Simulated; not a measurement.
# SiGe, r2SCAN: a self-consistent calculation at fixed positions

Program: an electronic-structure code (development build), plane waves with its own PAW datasets. The cell is a known structure type with other elements put in, at an estimated volume. It was generated, and needn't be a real material.

## Input

Lengths are in Å, energies in eV and positions fractional. Keys for the starting density, mixing and convergence are left out.

```yaml
crystal:
  lattice:
    - [0.0, 3.467411, 0.0]
    - [3.467411, 0.0, 0.0]
    - [1.733706, 1.733706, -2.730195]
  atoms:
    - { symbol: Si, position: [0.427, 0.427, 0.146] }
    - { symbol: Ge, position: [0.0, 0.0, 0.0] }
kpoints:
  mp_grid: { grid: [6, 6, 7], shift: [0.0, 0.0, 0.0] }
magnetization:
  spin_polarized: false
scf:
  occupations: { method: fermi_dirac, width: 0.0876 }
  lower_state_search: "off"
hamiltonian:
  pseudopotentials: { kind: paw }
  xc: r2scan
basis:
  ecutwfc: 500
```

## Result

- Free energy: -4940.9508 eV per cell, -2470.4754 eV per atom (its zero depends on the PAW datasets)
- Energy extrapolated to zero smearing: -4940.9416 eV per cell
- Valence electrons: 18
- k-points at the start of the run: 76
- Spin: not polarised

Electrons near each atom are the smooth valence density's integral over a sphere (radii in Å: Si 1.40, Ge 1.40). The spheres may overlap, only waves up to 11 Å⁻¹ are summed, and the values aren't ionic charges.

| Atom | Electrons |
|---|---|
| Si 1 | 3.55 |
| Ge 2 | 13.33 |

Long-wave Fourier components of the smooth valence density, as its integral over the cell times exp(-iG·r), in electrons:

| h k l | d, Å | Re | Im |
|---|---|---|---|
| 0 1 1 | 2.927 | 8.69 | 0.47 |
| 1 0 1 | 2.927 | 8.69 | 0.47 |
| 0 1 0 | 2.927 | 8.69 | -0.47 |
| 1 0 0 | 2.927 | 8.69 | -0.47 |
| 0 0 1 | 2.730 | 9.60 | -0.62 |
| 1 1 1 | 2.452 | 8.97 | 0.00 |
| 1 -1 0 | 2.452 | 8.98 | 0.00 |
| 1 1 2 | 1.824 | 6.63 | 0.09 |
| 1 -1 1 | 1.824 | 6.63 | 0.09 |
| 1 -1 -1 | 1.824 | 6.63 | -0.09 |
| 1 1 0 | 1.824 | 6.63 | -0.09 |
| 0 2 1 | 1.734 | 6.25 | 0.00 |
| 2 0 1 | 1.734 | 6.25 | 0.00 |
| 0 1 2 | 1.612 | 6.02 | -0.22 |

This state isn't known to be the ground state.
